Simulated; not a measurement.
# Au2Sn2Ca2In4Ag2, r2SCAN: a self-consistent calculation at fixed positions

Program: an electronic-structure code (development build), plane waves with its own PAW datasets. The cell is a stack of two films. It was generated, and needn't be a real material.

## Input

Lengths are in Å, energies in eV and positions fractional. Keys for the starting density, mixing and convergence are left out.

```yaml
crystal:
  lattice:
    - [5.874872, -0.004514, 0.019547]
    - [-1.417785, 5.682187, 0.011795]
    - [0.02936, 0.025532, 8.625446]
  atoms:
    - { symbol: Au, position: [0.373621, 0.072836, 0.230967] }
    - { symbol: Au, position: [0.954796, 0.634756, 0.256357] }
    - { symbol: Sn, position: [0.243938, 0.366095, 0.404024] }
    - { symbol: Sn, position: [0.625987, 0.775493, 0.406881] }
    - { symbol: Ca, position: [0.475516, 0.568592, 0.0565] }
    - { symbol: Ca, position: [0.899684, 0.10889, 0.116033] }
    - { symbol: In, position: [0.895722, 0.431105, 0.570221] }
    - { symbol: In, position: [0.483336, 0.827641, 0.649535] }
    - { symbol: In, position: [0.010107, 0.718101, 0.903758] }
    - { symbol: In, position: [0.376792, 0.332774, 0.797371] }
    - { symbol: Ag, position: [0.057093, 0.988466, 0.607189] }
    - { symbol: Ag, position: [0.842997, 0.205544, 0.849362] }
kpoints:
  mp_grid: { grid: [3, 3, 2], shift: [0.0, 0.0, 0.5] }
magnetization:
  spin_polarized: false
scf:
  occupations: { method: fermi_dirac }
  lower_state_search: "off"
hamiltonian:
  pseudopotentials: { kind: paw }
  xc: r2scan
basis:
  ecutwfc: 500
```

## Result

- Free energy: -79701.3576 eV per cell, -6641.7798 eV per atom (its zero depends on the PAW datasets)
- Energy extrapolated to zero smearing: -79701.2711 eV per cell
- Valence electrons: 176
- k-points at the start of the run: 9
- Spin: not polarised

Electrons near each atom are the smooth valence density's integral over a sphere (radii in Å: Au 1.40, Sn 1.40, Ca 1.40, In 1.40, Ag 1.40). The spheres may overlap, only waves up to 11 Å⁻¹ are summed, and the values aren't ionic charges.

| Atom | Electrons |
|---|---|
| Au 1 | 17.90 |
| Au 2 | 17.91 |
| Sn 3 | 12.48 |
| Sn 4 | 12.60 |
| Ca 5 | 8.49 |
| Ca 6 | 8.60 |
| In 7 | 11.53 |
| In 8 | 11.65 |
| In 9 | 11.40 |
| In 10 | 11.48 |
| Ag 11 | 18.08 |
| Ag 12 | 18.17 |

Long-wave Fourier components of the smooth valence density, as its integral over the cell times exp(-iG·r), in electrons:

| h k l | d, Å | Re | Im |
|---|---|---|---|
| 0 0 1 | 8.625 | -12.8 | -0.34 |
| 1 0 0 | 5.699 | 20.8 | -1.71 |
| 0 1 0 | 5.681 | 5.86 | -2.50 |
| 1 0 1 | 4.772 | -7.80 | 16.9 |
| 0 1 1 | 4.757 | 10.2 | -4.39 |
| 1 0 -1 | 4.737 | 8.09 | -1.21 |
| 0 1 -1 | 4.732 | -16.0 | -15.4 |
| 1 -1 0 | 4.624 | 6.61 | -2.01 |
| 0 0 2 | 4.313 | -18.2 | 2.77 |
| 1 -1 1 | 4.078 | -24.6 | -4.81 |
| 1 -1 -1 | 4.072 | 6.73 | -4.33 |
| 1 1 0 | 3.609 | -10.2 | -5.82 |
| 1 0 2 | 3.452 | -0.50 | 6.34 |
| 0 1 2 | 3.445 | -1.31 | -13.3 |

This state isn't known to be the ground state.
